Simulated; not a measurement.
# Hg2Cl8PdRb2, a composed functional: a self-consistent calculation at fixed positions

Program: an electronic-structure code (development build), plane waves with its own PAW datasets. The cell matches entry 1530145 of the Crystallography Open Database, at 1.028 times its volume per atom.

## Input

Lengths are in Å, energies in eV and positions fractional. Keys for the starting density, mixing and convergence are left out.

```yaml
crystal:
  lattice:
    - [5.78465083, 3.44545552, 0.0]
    - [5.78465083, -3.44545552, 0.0]
    - [3.3925347, 0.0, -9.34119668]
  atoms:
    - { symbol: Hg, position: [0.1336, 0.1336, 0.6018] }
    - { symbol: Hg, position: [0.8664, 0.8664, 0.3982] }
    - { symbol: Cl, position: [0.9191, 0.9191, 0.691] }
    - { symbol: Cl, position: [0.0809, 0.0809, 0.309] }
    - { symbol: Cl, position: [0.8981, 0.3693, 0.865] }
    - { symbol: Cl, position: [0.6307, 0.1019, 0.135] }
    - { symbol: Cl, position: [0.1019, 0.6307, 0.135] }
    - { symbol: Cl, position: [0.3693, 0.8981, 0.865] }
    - { symbol: Pd, position: [0.0, 0.0, 0.0] }
    - { symbol: Rb, position: [0.3732, 0.3732, 0.8335] }
    - { symbol: Rb, position: [0.6268, 0.6268, 0.1665] }
    - { symbol: Cl, position: [0.3472, 0.3472, 0.499] }
    - { symbol: Cl, position: [0.6528, 0.6528, 0.501] }
kpoints:
  mp_grid: { grid: [3, 3, 2], shift: [0.5, 0.5, 0.0] }
magnetization:
  spin_polarized: false
scf:
  occupations: { method: fermi_dirac }
  lower_state_search: "off"
hamiltonian:
  pseudopotentials: { kind: paw }
  xc:
    exchange: { pbe: { weight: 1.0, kappa: 0.839, mu: 0.1503 } }
    correlation: pbe
basis:
  ecutwfc: 420
```

## Result

- Free energy: -49298.8942 eV per cell, -3792.2226 eV per atom (its zero depends on the PAW datasets)
- Energy extrapolated to zero smearing: -49298.8940 eV per cell
- Valence electrons: 132
- k-points at the start of the run: 8
- Spin: not polarised

Electrons near each atom are the smooth valence density's integral over a sphere (radii in Å: Hg 1.40, Cl 1.28, Pd 1.40, Rb 1.40). The spheres may overlap, only waves up to 11 Å⁻¹ are summed, and the values aren't ionic charges.

| Atom | Electrons |
|---|---|
| Hg 1 | 18.55 |
| Hg 2 | 18.55 |
| Cl 3 | 6.19 |
| Cl 4 | 6.19 |
| Cl 5 | 6.22 |
| Cl 6 | 6.22 |
| Cl 7 | 6.22 |
| Cl 8 | 6.22 |
| Pd 9 | 17.38 |
| Rb 10 | 7.45 |
| Rb 11 | 7.45 |
| Cl 12 | 6.20 |
| Cl 13 | 6.20 |

Long-wave Fourier components of the smooth valence density, as its integral over the cell times exp(-iG·r), in electrons:

| h k l | d, Å | Re | Im |
|---|---|---|---|
| 0 0 1 | 9.341 | -5.49 | 0.00 |
| 0 1 0 | 5.821 | 34.1 | 0.00 |
| 1 0 0 | 5.821 | 34.1 | 0.00 |
| 1 1 1 | 5.604 | 35.2 | 0.00 |
| 1 1 0 | 5.437 | 11.1 | 0.00 |
| 0 1 1 | 5.403 | 15.8 | 0.00 |
| 1 0 1 | 5.403 | 15.8 | 0.00 |
| 0 0 2 | 4.671 | 17.9 | 0.00 |
| 0 1 -1 | 4.579 | -21.4 | 0.00 |
| 1 0 -1 | 4.579 | -21.4 | 0.00 |
| 1 1 2 | 4.353 | -7.86 | 0.00 |
| 1 1 -1 | 4.126 | 1.56 | 0.00 |
| 0 1 2 | 4.019 | 1.81 | 0.00 |
| 1 0 2 | 4.019 | 1.81 | 0.00 |

This state isn't known to be the ground state.
